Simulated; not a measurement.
# TiLi2O2, RPBE with spin-orbit coupling: a self-consistent calculation at fixed positions

Program: an electronic-structure code (development build), plane waves with its own PAW datasets. The cell is a known structure type with other elements put in, at an estimated volume. It was generated, and needn't be a real material.

## Input

Lengths are in Å, energies in eV and positions fractional. Keys for the starting density, mixing and convergence are left out.

```yaml
crystal:
  lattice:
    - [0.0, 3.02415229, 0.0]
    - [3.80179061, 0.0, 0.0]
    - [1.90089581, 1.51207614, -4.75427123]
  atoms:
    - { symbol: Ti, position: [0.0, 0.0, 0.0], spin: 1, spin_axis: [0.35605, 0.28322, -0.89051] }
    - { symbol: Li, position: [0.265, 0.265, 0.47] }
    - { symbol: Li, position: [0.735, 0.735, 0.53] }
    - { symbol: O, position: [0.643, 0.143, 0.714] }
    - { symbol: O, position: [0.357, 0.857, 0.286] }
kpoints:
  mp_grid: { grid: [6, 5, 4], shift: [0.0, 0.5, 0.5] }
magnetization:
  noncollinear: true
  spin_orbit: true
scf:
  occupations: { method: fermi_dirac }
hamiltonian:
  pseudopotentials: { kind: paw_fr }
  xc: rpbe
basis:
  ecutwfc: 420
```

## Result

- Free energy: -4058.1794 eV per cell, -811.6359 eV per atom (its zero depends on the PAW datasets)
- Energy extrapolated to zero smearing: -4058.1491 eV per cell
- Valence electrons: 30
- k-points at the start of the run: 60
- Spin: spinor wavefunctions
- Total spin moment of the cell: about (0.3, 0.2, -0.7) μB

Electrons near each atom are the smooth valence density's integral over a sphere (radii in Å: Ti 1.40, Li 1.40, O 0.95). The spheres may overlap, only waves up to 11 Å⁻¹ are summed, and the values aren't ionic charges. The spin moments are the program's own, under a smooth weight round each atom that overlaps its neighbours', so an atom can show some of a neighbour's spin and they needn't add up to the total.

| Atom | Electrons | Spin moment (x, y, z), μB |
|---|---|---|
| Ti 1 | 11.25 | 0.18, 0.14, -0.46 |
| Li 2 | 3.74 | 0.01, 0.01, -0.02 |
| Li 3 | 3.74 | 0.01, 0.01, -0.02 |
| O 4 | 5.75 | 0.02, 0.01, -0.04 |
| O 5 | 5.75 | 0.02, 0.01, -0.04 |

Long-wave Fourier components of the smooth valence density, as its integral over the cell times exp(-iG·r), in electrons:

| h k l | d, Å | Re | Im |
|---|---|---|---|
| 0 0 1 | 4.754 | 2.50 | 0.00 |
| 0 1 1 | 3.530 | 13.8 | 0.00 |
| 0 1 0 | 3.530 | 13.8 | 0.00 |
| 1 0 0 | 2.882 | 1.29 | 0.00 |
| 1 0 1 | 2.882 | 1.29 | 0.00 |
| 0 1 2 | 2.434 | -0.05 | 0.00 |
| 0 1 -1 | 2.434 | -0.05 | 0.00 |
| 0 0 2 | 2.377 | 2.31 | 0.00 |
| 1 1 1 | 2.367 | 1.71 | 0.00 |
| 1 -1 0 | 2.367 | 1.71 | 0.00 |
| 1 0 -1 | 2.188 | 12.6 | 0.00 |
| 1 0 2 | 2.188 | 12.6 | 0.00 |
| 1 -1 -1 | 2.119 | 3.62 | 0.00 |
| 1 1 2 | 2.119 | 3.62 | 0.00 |

This state isn't known to be the ground state.
